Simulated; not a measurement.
# Y2O4Cu2, r2SCAN: a self-consistent calculation at fixed positions

Program: an electronic-structure code (development build), plane waves with its own PAW datasets. The cell is strained, with displaced atoms. It was generated, and needn't be a real material.

## Input

Lengths are in Å, energies in eV and positions fractional. Keys for the starting density, mixing and convergence are left out.

```yaml
crystal:
  lattice:
    - [1.767207, 2.997227, -0.020564]
    - [-1.768442, 2.99794, -0.014407]
    - [-0.01984, -0.065061, 11.407999]
  atoms:
    - { symbol: "Y", position: [0.006294, 0.986924, 0.998715] }
    - { symbol: "Y", position: [0.99989, 0.005687, 0.498933] }
    - { symbol: O, position: [0.33784, 0.337696, 0.090855] }
    - { symbol: O, position: [0.667071, 0.676633, 0.590352] }
    - { symbol: O, position: [0.336852, 0.320509, 0.411161] }
    - { symbol: O, position: [0.680653, 0.656619, 0.910633] }
    - { symbol: Cu, position: [0.332349, 0.341998, 0.246595] }
    - { symbol: Cu, position: [0.676064, 0.667315, 0.748837] }
kpoints:
  mp_grid: { grid: [6, 6, 2], shift: [0.0, 0.5, 0.5] }
magnetization:
  spin_polarized: false
scf:
  occupations: { method: fermi_dirac }
  lower_state_search: "off"
hamiltonian:
  pseudopotentials: { kind: paw }
  xc: r2scan
basis:
  ecutwfc: 500
```

## Result

- Free energy: -23266.5227 eV per cell, -2908.3153 eV per atom (its zero depends on the PAW datasets)
- Energy extrapolated to zero smearing: -23266.5227 eV per cell
- Valence electrons: 84
- k-points at the start of the run: 36
- Spin: not polarised

Electrons near each atom are the smooth valence density's integral over a sphere (radii in Å: Y 1.40, O 0.95, Cu 1.40). The spheres may overlap, only waves up to 11 Å⁻¹ are summed, and the values aren't ionic charges.

| Atom | Electrons |
|---|---|
| Y 1 | 9.05 |
| Y 2 | 9.05 |
| O 3 | 5.81 |
| O 4 | 5.80 |
| O 5 | 5.79 |
| O 6 | 5.80 |
| Cu 7 | 19.02 |
| Cu 8 | 19.00 |

Long-wave Fourier components of the smooth valence density, as the integral over the cell of the density times exp(-iG·r), in electrons:

| h k l | d, Å | Re | Im |
|---|---|---|---|
| 0 0 1 | 11.407 | 0.23 | 0.02 |
| 0 0 2 | 5.704 | -8.18 | -0.85 |
| 0 0 3 | 3.803 | -0.78 | 0.00 |
| 0 1 0 | 3.046 | -13.6 | 0.57 |
| 1 0 0 | 3.045 | -12.2 | 0.47 |
| 1 1 0 | 2.997 | -13.7 | 1.05 |
| 1 0 -1 | 2.948 | 34.0 | -1.34 |
| 0 1 -1 | 2.945 | 32.1 | -0.36 |
| 0 1 1 | 2.941 | -33.9 | 0.87 |
| 1 0 1 | 2.935 | -33.6 | 0.61 |
| 1 1 -1 | 2.907 | -32.4 | 2.40 |
| 1 1 1 | 2.891 | 33.1 | -0.71 |
| 0 0 4 | 2.852 | 27.4 | 2.15 |
| 1 0 -2 | 2.696 | 19.2 | -1.28 |

This state isn't known to be the ground state.
